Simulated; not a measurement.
# V4Ce2Li2, r2SCAN +U: a self-consistent calculation at fixed positions

Program: an electronic-structure code (development build), plane waves with its own PAW datasets. The cell is a known structure type with other elements put in, at an estimated volume. It was generated, and needn't be a real material.

## Input

Lengths are in Å, energies in eV and positions fractional. Keys for the starting density, mixing and convergence are left out.

```yaml
crystal:
  lattice:
    - [4.07824907, 0.0, 0.0]
    - [2.03912504, -8.28861666, 0.0]
    - [0.0, 0.0, -4.15073069]
  atoms:
    - { symbol: V, position: [0.459, 0.082, 0.75] }
    - { symbol: V, position: [0.541, 0.918, 0.25] }
    - { symbol: Ce, position: [0.099, 0.802, 0.75] }
    - { symbol: Ce, position: [0.901, 0.198, 0.25] }
    - { symbol: V, position: [0.754, 0.492, 0.75] }
    - { symbol: V, position: [0.246, 0.508, 0.25] }
    - { symbol: Li, position: [0.316, 0.368, 0.75] }
    - { symbol: Li, position: [0.684, 0.632, 0.25] }
kpoints:
  mp_grid: { grid: [5, 2, 4], shift: [0.5, 0.5, 0.5] }
magnetization:
  spin_polarized: false
scf:
  occupations: { method: fermi_dirac }
hamiltonian:
  pseudopotentials: { kind: paw }
  xc: r2scan
  hubbard:
    projectors: all-electron-ortho-atomic
    sites:
      - { species: Ce, l: f, u_eff: 3.43 }
      - { species: V, l: d, u_eff: 2.74 }
basis:
  ecutwfc: 500
```

## Result

- Free energy: -25235.4609 eV per cell, -3154.4326 eV per atom (its zero depends on the PAW datasets)
- Energy extrapolated to zero smearing: -25235.2892 eV per cell
- Valence electrons: 82
- k-points at the start of the run: 20 (the crystal's symmetry wasn't imposed)
- Spin: not polarised

Electrons near each atom are the smooth valence density's integral over a sphere (radii in Å: V 1.40, Ce 1.40, Li 1.40). The spheres may overlap, only waves up to 11 Å⁻¹ are summed, and the values aren't ionic charges.

| Atom | Electrons |
|---|---|
| V 1 | 12.22 |
| V 2 | 12.22 |
| Ce 3 | 9.36 |
| Ce 4 | 9.36 |
| V 5 | 12.05 |
| V 6 | 12.05 |
| Li 7 | 3.61 |
| Li 8 | 3.60 |

Eigenvalues of the Hubbard occupation matrices (for one spin):

- V 1 3d: 0.26 0.33 0.34 0.44 0.59
- V 2 3d: 0.29 0.29 0.34 0.47 0.56
- Ce 3 4f: 0.02 0.03 0.04 0.04 0.06 0.07 0.09
- Ce 4 4f: 0.02 0.03 0.04 0.05 0.07 0.08 0.08
- V 5 3d: 0.15 0.20 0.22 0.69 0.71
- V 6 3d: 0.16 0.18 0.22 0.70 0.71

Long-wave Fourier components of the smooth valence density, as its integral over the cell times exp(-iG·r), in electrons:

| h k l | d, Å | Re | Im |
|---|---|---|---|
| 0 1 0 | 8.289 | -0.16 | 0.00 |
| 0 2 0 | 4.144 | 19.1 | 0.00 |
| 1 1 0 | 3.960 | -9.62 | 0.01 |
| 1 0 0 | 3.960 | -9.63 | -0.01 |
| 0 1 1 | 3.711 | 1.83 | -0.03 |
| 0 1 -1 | 3.711 | -1.75 | -0.02 |
| 1 2 0 | 3.281 | -13.3 | -0.01 |
| 1 -1 0 | 3.281 | -13.3 | 0.01 |
| 0 2 1 | 2.933 | 3.31 | -0.03 |
| 0 2 -1 | 2.933 | -3.44 | -0.02 |
| 1 1 1 | 2.865 | 3.86 | 0.00 |
| 1 1 -1 | 2.865 | -3.82 | 0.00 |
| 1 0 1 | 2.865 | -3.83 | 0.01 |
| 1 0 -1 | 2.865 | 3.86 | 0.00 |

This state isn't known to be the ground state.
